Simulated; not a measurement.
# Fe2C2O6, PBE +U: a self-consistent calculation at fixed positions

Program: an electronic-structure code (development build), plane waves with its own PAW datasets. The cell matches entry 9016599 of the Crystallography Open Database, at 0.975 times its volume per atom.

## Input

Lengths are in Å, energies in eV and positions fractional. Keys for the starting density, mixing and convergence are left out.

```yaml
crystal:
  lattice:
    - [2.26830745, 1.30960917, 4.72336479]
    - [-2.26830745, 1.30960917, 4.72336479]
    - [0.0, -2.61921834, 4.72336479]
  atoms:
    - { symbol: Fe, position: [0.0, 0.0, 0.0], spin: 4.0 }
    - { symbol: Fe, position: [0.5, 0.5, 0.5], spin: -4.0 }
    - { symbol: C, position: [0.25, 0.25, 0.25] }
    - { symbol: C, position: [0.75, 0.75, 0.75] }
    - { symbol: O, position: [0.5277, 0.9723, 0.25] }
    - { symbol: O, position: [0.25, 0.5277, 0.9723] }
    - { symbol: O, position: [0.9723, 0.25, 0.5277] }
    - { symbol: O, position: [0.4723, 0.0277, 0.75] }
    - { symbol: O, position: [0.75, 0.4723, 0.0277] }
    - { symbol: O, position: [0.0277, 0.75, 0.4723] }
kpoints:
  mp_grid: { grid: [5, 5, 5], shift: [0.5, 0.5, 0.5] }
magnetization:
  spin_polarized: true
scf:
  occupations: { method: fermi_dirac }
hamiltonian:
  pseudopotentials: { kind: paw }
  xc: pbe
  hubbard:
    projectors: all-electron-ortho-atomic
    sites: [{ species: Fe, l: d, u: 7.52, j: 0.71 }]
basis:
  ecutwfc: 420
```

## Result

- Free energy: -12860.8122 eV per cell, -1286.0812 eV per atom (its zero depends on the PAW datasets)
- Energy extrapolated to zero smearing: -12860.8122 eV per cell
- Valence electrons: 76
- k-points at the start of the run: 63 (the crystal's symmetry wasn't imposed)
- Spin: collinear
- Total spin moment of the cell: about 0.0 μB

Electrons near each atom are the smooth valence density's integral over a sphere (radii in Å: Fe 1.40, C 1.06, O 0.95). The spheres may overlap, only waves up to 11 Å⁻¹ are summed, and the values aren't ionic charges. The spin moments are the program's own, from other spheres that don't overlap.

| Atom | Electrons | Spin moment, μB |
|---|---|---|
| Fe 1 | 15.83 | 3.41 |
| Fe 2 | 15.83 | -3.41 |
| C 3 | 6.32 | 0.00 |
| C 4 | 6.32 | 0.00 |
| O 5 | 6.10 | 0.00 |
| O 6 | 6.10 | 0.00 |
| O 7 | 6.10 | 0.00 |
| O 8 | 6.10 | 0.00 |
| O 9 | 6.10 | 0.00 |
| O 10 | 6.10 | 0.00 |

Long-wave Fourier components of the smooth valence density, as its integral over the cell times exp(-iG·r), in electrons:

| h k l | d, Å | Re | Im |
|---|---|---|---|
| 0 0 1 | 3.786 | 0.03 | 0.00 |
| 1 0 0 | 3.786 | -0.03 | 0.00 |
| 1 1 0 | 3.436 | 13.3 | 0.00 |
| 0 1 1 | 3.436 | 13.3 | 0.00 |
| 1 0 1 | 3.436 | 13.3 | 0.00 |
| 1 1 2 | 2.631 | 29.8 | 0.00 |
| 1 2 1 | 2.631 | 29.8 | 0.00 |
| 2 1 1 | 2.631 | 29.8 | 0.00 |
| 2 2 2 | 2.362 | -5.73 | 0.00 |
| 2 2 1 | 2.298 | -0.19 | 0.00 |
| 1 2 2 | 2.298 | 0.19 | 0.00 |
| 0 1 -1 | 2.268 | 12.3 | 0.00 |
| 1 0 -1 | 2.268 | 12.4 | 0.00 |
| 1 -1 0 | 2.268 | 12.3 | 0.00 |

This state isn't known to be the ground state.
